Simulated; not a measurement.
# AgF6Ba, PBE: a self-consistent calculation at fixed positions

Program: an electronic-structure code (development build), plane waves with its own PAW datasets. The cell is a known structure type with other elements put in, then strained and with its atoms displaced. It was generated, and needn't be a real material.

## Input

Lengths are in Å, energies in eV and positions fractional. Keys for the starting density, mixing and convergence are left out.

```yaml
crystal:
  lattice:
    - [3.716668, 2.187294, 2.268017]
    - [-3.944865, 2.143282, 2.654379]
    - [-0.152215, -4.476174, 2.589271]
  atoms:
    - { symbol: Ag, position: [0.011541, 0.005045, 0.030389] }
    - { symbol: F, position: [0.207238, 0.283134, 0.911464] }
    - { symbol: F, position: [0.970485, 0.253925, 0.358104] }
    - { symbol: F, position: [0.351877, 0.930417, 0.239693] }
    - { symbol: F, position: [0.775184, 0.736468, 0.051008] }
    - { symbol: F, position: [0.055691, 0.778679, 0.702492] }
    - { symbol: F, position: [0.686752, 0.082277, 0.757089] }
    - { symbol: Ba, position: [0.496516, 0.501441, 0.483439] }
kpoints:
  mp_grid: { grid: [4, 4, 4], shift: [0.0, 0.0, 0.0] }
magnetization:
  spin_polarized: false
scf:
  occupations: { method: fermi_dirac }
  lower_state_search: "off"
hamiltonian:
  pseudopotentials: { kind: paw }
  xc: pbe
basis:
  ecutwfc: 420
```

## Result

- Free energy: -18388.3641 eV per cell, -2298.5455 eV per atom (its zero depends on the PAW datasets)
- Energy extrapolated to zero smearing: -18388.3010 eV per cell
- Valence electrons: 71
- k-points at the start of the run: 36
- Spin: not polarised

Electrons near each atom are the smooth valence density's integral over a sphere (radii in Å: Ag 1.40, F 0.96, Ba 1.40). The spheres may overlap, only waves up to 11 Å⁻¹ are summed, and the values aren't ionic charges.

| Atom | Electrons |
|---|---|
| Ag 1 | 19.37 |
| F 2 | 6.72 |
| F 3 | 6.64 |
| F 4 | 6.68 |
| F 5 | 6.84 |
| F 6 | 6.63 |
| F 7 | 6.63 |
| Ba 8 | 7.27 |

Long-wave Fourier components of the smooth valence density, as its integral over the cell times exp(-iG·r), in electrons:

| h k l | d, Å | Re | Im |
|---|---|---|---|
| 0 1 0 | 5.121 | 20.2 | -0.95 |
| 0 0 1 | 5.060 | 15.5 | -1.07 |
| 1 0 0 | 4.723 | 18.2 | -1.37 |
| 1 0 -1 | 3.842 | 18.1 | -0.82 |
| 1 -1 0 | 3.816 | 17.7 | 1.69 |
| 0 1 -1 | 3.814 | 17.5 | 3.99 |
| 0 1 1 | 3.418 | 16.2 | 0.57 |
| 1 1 0 | 3.207 | 8.65 | -1.89 |
| 1 -1 -1 | 3.162 | 16.9 | -0.15 |
| 1 0 1 | 3.162 | 10.3 | 0.08 |
| 1 1 -1 | 2.992 | 16.8 | 0.88 |
| 1 -1 1 | 2.943 | 19.6 | -2.82 |
| 0 2 0 | 2.561 | 0.01 | 1.98 |
| 0 0 2 | 2.530 | 3.55 | -0.20 |

This state isn't known to be the ground state.
